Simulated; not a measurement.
# KYb2F7Cu6Se4, a composed functional: a self-consistent calculation at fixed positions

Program: an electronic-structure code (development build), plane waves with its own PAW datasets. The cell is a stack of two films. It was generated, and needn't be a real material.

## Input

Lengths are in Å, energies in eV and positions fractional. Keys for the starting density, mixing and convergence are left out.

```yaml
crystal:
  lattice:
    - [4.169192, -8.5e-05, -0.003184]
    - [0.000131, -6.435279, -0.00319]
    - [-0.009789, 0.006353, 12.795393]
  atoms:
    - { symbol: K, position: [0.225949, 0.401986, 0.075352] }
    - { symbol: Yb, position: [0.739224, 0.983636, 0.217475], spin: 1.0 }
    - { symbol: Yb, position: [0.735388, 0.423265, 0.381547], spin: 1.0 }
    - { symbol: F, position: [0.734213, 0.320701, 0.225877] }
    - { symbol: F, position: [0.74099, 0.094494, 0.389063] }
    - { symbol: F, position: [0.747554, 0.113276, 0.063892] }
    - { symbol: F, position: [0.726513, 0.734379, 0.098527] }
    - { symbol: F, position: [0.252671, 0.022711, 0.209045] }
    - { symbol: F, position: [0.245028, 0.41205, 0.388546] }
    - { symbol: F, position: [0.642733, 0.694937, 0.305663] }
    - { symbol: Cu, position: [0.258169, 0.823982, 0.950318], spin: 1.0 }
    - { symbol: Cu, position: [0.273642, 0.332839, 0.708486], spin: 1.0 }
    - { symbol: Cu, position: [0.525559, 0.675274, 0.640425], spin: 1.0 }
    - { symbol: Cu, position: [0.050152, 0.474904, 0.888192], spin: 1.0 }
    - { symbol: Cu, position: [0.530101, 0.977988, 0.77705], spin: 1.0 }
    - { symbol: Cu, position: [0.04021, 0.186644, 0.529468], spin: 1.0 }
    - { symbol: Se, position: [0.022048, 0.552558, 0.575931] }
    - { symbol: Se, position: [0.535339, 0.595454, 0.823911] }
    - { symbol: Se, position: [0.023388, 0.093709, 0.837488] }
    - { symbol: Se, position: [0.541427, 0.064418, 0.599137] }
kpoints:
  mp_grid: { grid: [4, 3, 2], shift: [0.5, 0.5, 0.5] }
magnetization:
  spin_polarized: true
scf:
  occupations: { method: gaussian, width: 0.0328 }
hamiltonian:
  pseudopotentials: { kind: paw }
  xc: { exchange: { pbe: 0.56, rpbe: 0.44 }, correlation: pbe }
basis:
  ecutwfc: 420
```

## Result

- Free energy: -96468.4095 eV per cell, -4823.4205 eV per atom (its zero depends on the PAW datasets)
- Energy extrapolated to zero smearing: -96468.4039 eV per cell
- Valence electrons: 284
- k-points at the start of the run: 12
- Spin: collinear

Electrons near each atom are the smooth valence density's integral over a sphere (radii in Å: K 1.40, Yb 1.40, F 0.96, Cu 1.40, Se 1.40). The spheres may overlap, only waves up to 11 Å⁻¹ are summed, and the values aren't ionic charges. The spin moments are the program's own, from other spheres that don't overlap.

| Atom | Electrons | Spin moment, μB |
|---|---|---|
| K 1 | 7.89 | 0.00 |
| Yb 2 | 22.27 | 0.81 |
| Yb 3 | 22.49 | 0.69 |
| F 4 | 6.77 | 0.01 |
| F 5 | 6.75 | 0.01 |
| F 6 | 6.71 | 0.01 |
| F 7 | 6.68 | 0.01 |
| F 8 | 6.79 | 0.01 |
| F 9 | 6.79 | 0.01 |
| F 10 | 6.77 | 0.01 |
| Cu 11 | 18.24 | -0.01 |
| Cu 12 | 18.67 | -0.01 |
| Cu 13 | 18.71 | -0.01 |
| Cu 14 | 18.63 | -0.01 |
| Cu 15 | 18.83 | -0.03 |
| Cu 16 | 18.57 | -0.01 |
| Se 17 | 15.21 | 0.00 |
| Se 18 | 15.25 | -0.01 |
| Se 19 | 15.18 | -0.01 |
| Se 20 | 15.17 | -0.02 |

Long-wave Fourier components of the smooth valence density, as its integral over the cell times exp(-iG·r), in electrons:

| h k l | d, Å | Re | Im |
|---|---|---|---|
| 0 0 1 | 12.795 | -14.1 | 37.3 |
| 0 1 0 | 6.435 | -0.39 | -19.1 |
| 0 0 2 | 6.398 | -25.6 | 7.64 |
| 0 1 -1 | 5.751 | 27.9 | 42.1 |
| 0 1 1 | 5.747 | 9.95 | 18.4 |
| 0 1 -2 | 4.539 | -24.5 | 24.2 |
| 0 1 2 | 4.535 | -15.5 | -25.5 |
| 0 0 3 | 4.265 | -11.5 | 26.5 |
| 1 0 0 | 4.169 | -11.4 | 15.8 |
| 1 0 -1 | 3.966 | -50.4 | -7.61 |
| 1 0 1 | 3.962 | 61.8 | -32.1 |
| 0 1 -3 | 3.557 | -5.68 | 1.02 |
| 0 1 3 | 3.554 | -57.0 | 31.2 |
| 1 1 0 | 3.499 | -23.5 | -22.0 |

This state isn't known to be the ground state.
